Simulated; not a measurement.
# Pt2Sn2Hf2As2Na6, r2SCAN: a self-consistent calculation at fixed positions

Program: an electronic-structure code (development build), plane waves with its own PAW datasets. The cell is a stack of two films. It was generated, and needn't be a real material.

## Input

Lengths are in Å, energies in eV and positions fractional. Keys for the starting density, mixing and convergence are left out.

```yaml
crystal:
  lattice:
    - [4.747629, -0.080418, 0.02097]
    - [-2.443459, 4.014855, -0.012642]
    - [0.07268, -0.008633, 15.895713]
  atoms:
    - { symbol: Pt, position: [0.161978, 0.739566, 0.027611] }
    - { symbol: Pt, position: [0.83194, 0.076579, 0.237922] }
    - { symbol: Sn, position: [0.487793, 0.394128, 0.127514] }
    - { symbol: Sn, position: [0.166285, 0.757012, 0.341565] }
    - { symbol: Hf, position: [0.160677, 0.762653, 0.181227] }
    - { symbol: Hf, position: [0.840227, 0.106379, 0.391043] }
    - { symbol: As, position: [0.345909, 0.700077, 0.471157] }
    - { symbol: As, position: [0.696938, 0.365407, 0.731489] }
    - { symbol: Na, position: [0.013396, 0.022147, 0.603597] }
    - { symbol: Na, position: [0.347487, 0.681852, 0.863837] }
    - { symbol: Na, position: [0.653007, 0.338623, 0.52977] }
    - { symbol: Na, position: [0.009648, 0.010254, 0.797648] }
    - { symbol: Na, position: [0.350504, 0.68379, 0.667582] }
    - { symbol: Na, position: [0.689418, 0.360953, 0.93303] }
kpoints:
  mp_grid: { grid: [5, 5, 2], shift: [0.5, 0.5, 0.0] }
magnetization:
  spin_polarized: false
scf:
  occupations: { method: cold, width: 0.0188 }
  lower_state_search: "off"
hamiltonian:
  pseudopotentials: { kind: paw }
  xc: r2scan
basis:
  ecutwfc: 500
```

## Result

- Free energy: -87277.2382 eV per cell, -6234.0884 eV per atom (its zero depends on the PAW datasets)
- Energy extrapolated to zero smearing: -87277.2383 eV per cell
- Valence electrons: 200
- k-points at the start of the run: 26
- Spin: not polarised

Electrons near each atom are the smooth valence density's integral over a sphere (radii in Å: Pt 1.40, Sn 1.40, Hf 1.40, As 1.40, Na 1.40). The spheres may overlap, only waves up to 11 Å⁻¹ are summed, and the values aren't ionic charges.

| Atom | Electrons |
|---|---|
| Pt 1 | 17.04 |
| Pt 2 | 17.14 |
| Sn 3 | 12.32 |
| Sn 4 | 12.82 |
| Hf 5 | 24.32 |
| Hf 6 | 24.33 |
| As 7 | 14.56 |
| As 8 | 14.09 |
| Na 9 | 8.29 |
| Na 10 | 8.35 |
| Na 11 | 8.45 |
| Na 12 | 8.39 |
| Na 13 | 8.41 |
| Na 14 | 8.47 |

Long-wave Fourier components of the smooth valence density, as its integral over the cell times exp(-iG·r), in electrons:

| h k l | d, Å | Re | Im |
|---|---|---|---|
| 0 0 1 | 15.895 | -8.08 | -35.9 |
| 0 0 2 | 7.948 | -14.6 | -1.35 |
| 0 0 3 | 5.298 | -11.1 | -17.0 |
| 1 -1 0 | 4.137 | -42.8 | 2.99 |
| 1 0 0 | 4.014 | 19.1 | -7.87 |
| 1 -1 1 | 4.012 | 7.55 | -15.7 |
| 1 -1 -1 | 3.996 | -14.2 | -51.1 |
| 0 0 4 | 3.974 | -5.06 | 25.8 |
| 0 1 0 | 3.973 | 9.58 | 21.1 |
| 1 0 1 | 3.898 | -10.7 | -39.9 |
| 1 0 -1 | 3.885 | 7.54 | 2.86 |
| 0 1 -1 | 3.855 | -31.9 | 34.6 |
| 0 1 1 | 3.854 | -2.35 | -7.31 |
| 1 -1 2 | 3.682 | -38.0 | -7.97 |

This state isn't known to be the ground state.
